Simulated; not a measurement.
# Ga2P, PBE: a self-consistent calculation at fixed positions

Program: an electronic-structure code (development build), plane waves with its own PAW datasets. The cell is a known structure type with other elements put in, at an estimated volume. It was generated, and needn't be a real material.

## Input

Lengths are in Å, energies in eV and positions fractional. Keys for the starting density, mixing and convergence are left out.

```yaml
crystal:
  lattice:
    - [2.900832, 0.0, 0.0]
    - [0.0, 2.900832, 0.0]
    - [0.0, 0.0, 5.985143]
  atoms:
    - { symbol: Ga, position: [0.5, 0.5, 0.295] }
    - { symbol: Ga, position: [0.5, 0.5, 0.705] }
    - { symbol: P, position: [0.0, 0.0, 0.0] }
kpoints:
  mp_grid: { grid: [6, 6, 3], shift: [0.0, 0.0, 0.0] }
magnetization:
  spin_polarized: false
scf:
  occupations: { method: fermi_dirac }
  lower_state_search: "off"
hamiltonian:
  pseudopotentials: { kind: paw }
  xc: pbe
basis:
  ecutwfc: 420
```

## Result

- Free energy: -8320.7151 eV per cell, -2773.5717 eV per atom (its zero depends on the PAW datasets)
- Energy extrapolated to zero smearing: -8320.6837 eV per cell
- Valence electrons: 31
- k-points at the start of the run: 20
- Spin: not polarised

Electrons near each atom are the smooth valence density's integral over a sphere (radii in Å: Ga 1.40, P 1.39). The spheres may overlap, only waves up to 11 Å⁻¹ are summed, and the values aren't ionic charges.

| Atom | Electrons |
|---|---|
| Ga 1 | 11.99 |
| Ga 2 | 11.99 |
| P 3 | 4.46 |

Long-wave Fourier components of the smooth valence density, as its integral over the cell times exp(-iG·r), in electrons:

| h k l | d, Å | Re | Im |
|---|---|---|---|
| 0 0 1 | 5.985 | -2.62 | 0.00 |
| 0 0 2 | 2.993 | -13.5 | 0.00 |
| 0 1 0 | 2.901 | -16.2 | 0.00 |
| 1 0 0 | 2.901 | -16.2 | 0.00 |
| 0 1 1 | 2.610 | 5.89 | 0.00 |
| 0 1 -1 | 2.610 | 5.89 | 0.00 |
| 1 0 1 | 2.610 | 5.89 | 0.00 |
| 1 0 -1 | 2.610 | 5.89 | 0.00 |
| 0 1 2 | 2.083 | 12.4 | 0.00 |
| 0 1 -2 | 2.083 | 12.4 | 0.00 |
| 1 0 2 | 2.083 | 12.4 | 0.00 |
| 1 0 -2 | 2.083 | 12.4 | 0.00 |
| 1 1 0 | 2.051 | 14.5 | 0.00 |
| 1 -1 0 | 2.051 | 14.5 | 0.00 |

This state isn't known to be the ground state.
